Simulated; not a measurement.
# TbPb2, r2SCAN: a self-consistent calculation at fixed positions

Program: an electronic-structure code (development build), plane waves with its own PAW datasets. The cell is a known structure type with other elements put in, then strained and with its atoms displaced. It was generated, and needn't be a real material.

## Input

Lengths are in Å, energies in eV and positions fractional. Keys for the starting density, mixing and convergence are left out.

```yaml
crystal:
  lattice:
    - [-0.03483, 3.659125, -0.113236]
    - [3.659912, -0.03483, -0.001032]
    - [1.814368, 2.012581, -6.452669]
  atoms:
    - { symbol: Tb, position: [0.058813, 0.056781, 0.982995] }
    - { symbol: Pb, position: [0.411374, 0.347042, 0.316982] }
    - { symbol: Pb, position: [0.709557, 0.691404, 0.633543] }
kpoints:
  mp_grid: { grid: [5, 5, 3], shift: [0.0, 0.0, 0.5] }
magnetization:
  spin_polarized: false
scf:
  occupations: { method: gaussian, width: 0.1915 }
  lower_state_search: standard
hamiltonian:
  pseudopotentials: { kind: paw }
  xc: r2scan
basis:
  ecutwfc: 500
```

## Result

- Free energy: -33793.7332 eV per cell, -11264.5777 eV per atom (its zero depends on the PAW datasets)
- Energy extrapolated to zero smearing: -33793.6741 eV per cell
- Valence electrons: 47
- k-points at the start of the run: 38
- Spin: not polarised

Electrons near each atom are the smooth valence density's integral over a sphere (radii in Å: Tb 1.40, Pb 1.40). The spheres may overlap, only waves up to 11 Å⁻¹ are summed, and the values aren't ionic charges.

| Atom | Electrons |
|---|---|
| Tb 1 | 16.80 |
| Pb 2 | 12.10 |
| Pb 3 | 12.08 |

Long-wave Fourier components of the smooth valence density, as its integral over the cell times exp(-iG·r), in electrons:

| h k l | d, Å | Re | Im |
|---|---|---|---|
| 0 0 1 | 6.386 | 3.59 | -0.26 |
| 1 0 1 | 3.572 | 6.49 | -1.99 |
| 0 1 1 | 3.519 | 4.06 | -3.50 |
| 0 1 0 | 3.517 | 3.95 | -3.53 |
| 1 0 0 | 3.456 | 2.43 | -0.83 |
| 0 0 2 | 3.193 | 5.67 | 0.58 |
| 1 0 2 | 2.862 | 24.9 | -2.70 |
| 0 1 2 | 2.777 | 24.2 | 1.03 |
| 0 1 -1 | 2.773 | 22.9 | -8.59 |
| 1 0 -1 | 2.691 | 20.7 | -11.6 |
| 1 -1 0 | 2.610 | 22.5 | -3.36 |
| 1 1 1 | 2.561 | 19.9 | -10.1 |
| 1 -1 1 | 2.454 | 2.03 | 1.73 |
| 1 1 2 | 2.415 | 1.10 | -3.32 |

This state isn't known to be the ground state.
